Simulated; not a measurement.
# Cs4C6, a composed functional: a self-consistent calculation at fixed positions

Program: an electronic-structure code (development build), plane waves with its own PAW datasets. The cell is a known structure type with other elements put in, then strained and with its atoms displaced. It was generated, and needn't be a real material.

## Input

Lengths are in Å, energies in eV and positions fractional. Keys for the starting density, mixing and convergence are left out.

```yaml
crystal:
  lattice:
    - [-4.574928, -0.131418, 4.486519]
    - [4.564111, 0.127832, 4.47509]
    - [0.189562, 6.918614, 4.477955]
  atoms:
    - { symbol: Cs, position: [0.732328, 0.256729, 0.482272] }
    - { symbol: Cs, position: [0.28032, 0.744938, 0.493684] }
    - { symbol: C, position: [0.101643, 0.139897, 0.140061] }
    - { symbol: C, position: [0.252135, 0.302238, 0.847057] }
    - { symbol: C, position: [0.893119, 0.901055, 0.862002] }
    - { symbol: C, position: [0.758276, 0.75515, 0.154079] }
    - { symbol: C, position: [0.882207, 0.860057, 0.267123] }
    - { symbol: C, position: [0.181904, 0.178745, 0.707057] }
    - { symbol: Cs, position: [0.739759, 0.305986, 0.996109] }
    - { symbol: Cs, position: [0.265244, 0.720811, 0.021218] }
kpoints:
  mp_grid: { grid: [3, 3, 3], shift: [0.0, 0.0, 0.5] }
magnetization:
  spin_polarized: false
scf:
  occupations: { method: gaussian, width: 0.0136 }
  lower_state_search: "off"
hamiltonian:
  pseudopotentials: { kind: paw }
  xc:
    exchange: { pbe: { weight: 1.0, kappa: 0.805, mu: 0.2127 } }
    correlation: { pbe: { weight: 1.0, beta: 0.0586 } }
basis:
  ecutwfc: 420
```

## Result

- Free energy: -24159.3090 eV per cell, -2415.9309 eV per atom (its zero depends on the PAW datasets)
- Energy extrapolated to zero smearing: -24159.3087 eV per cell
- Valence electrons: 60
- k-points at the start of the run: 14
- Spin: not polarised

Electrons near each atom are the smooth valence density's integral over a sphere (radii in Å: Cs 1.40, C 1.06). The spheres may overlap, only waves up to 11 Å⁻¹ are summed, and the values aren't ionic charges.

| Atom | Electrons |
|---|---|
| Cs 1 | 6.69 |
| Cs 2 | 6.69 |
| C 3 | 3.22 |
| C 4 | 3.30 |
| C 5 | 3.12 |
| C 6 | 3.37 |
| C 7 | 3.41 |
| C 8 | 3.27 |
| Cs 9 | 6.72 |
| Cs 10 | 6.72 |

Long-wave Fourier components of the smooth valence density, as its integral over the cell times exp(-iG·r), in electrons:

| h k l | d, Å | Re | Im |
|---|---|---|---|
| 0 0 1 | 6.912 | 7.62 | -1.99 |
| 1 0 0 | 5.901 | 6.82 | -0.69 |
| 0 1 1 | 5.886 | 7.29 | -0.71 |
| 1 0 1 | 5.723 | 11.1 | -0.55 |
| 0 1 0 | 5.714 | 3.94 | -0.65 |
| 1 -1 0 | 4.564 | -1.50 | 1.05 |
| 1 1 1 | 4.481 | -2.43 | -2.02 |
| 1 -1 -1 | 3.912 | 6.55 | -0.80 |
| 1 0 -1 | 3.813 | -3.18 | 1.62 |
| 0 1 2 | 3.808 | -4.41 | -0.38 |
| 1 1 0 | 3.761 | 10.6 | 0.49 |
| 1 1 2 | 3.759 | 12.6 | -0.40 |
| 1 -1 1 | 3.713 | 5.28 | 1.12 |
| 1 0 2 | 3.671 | -7.57 | -0.02 |

This state isn't known to be the ground state.
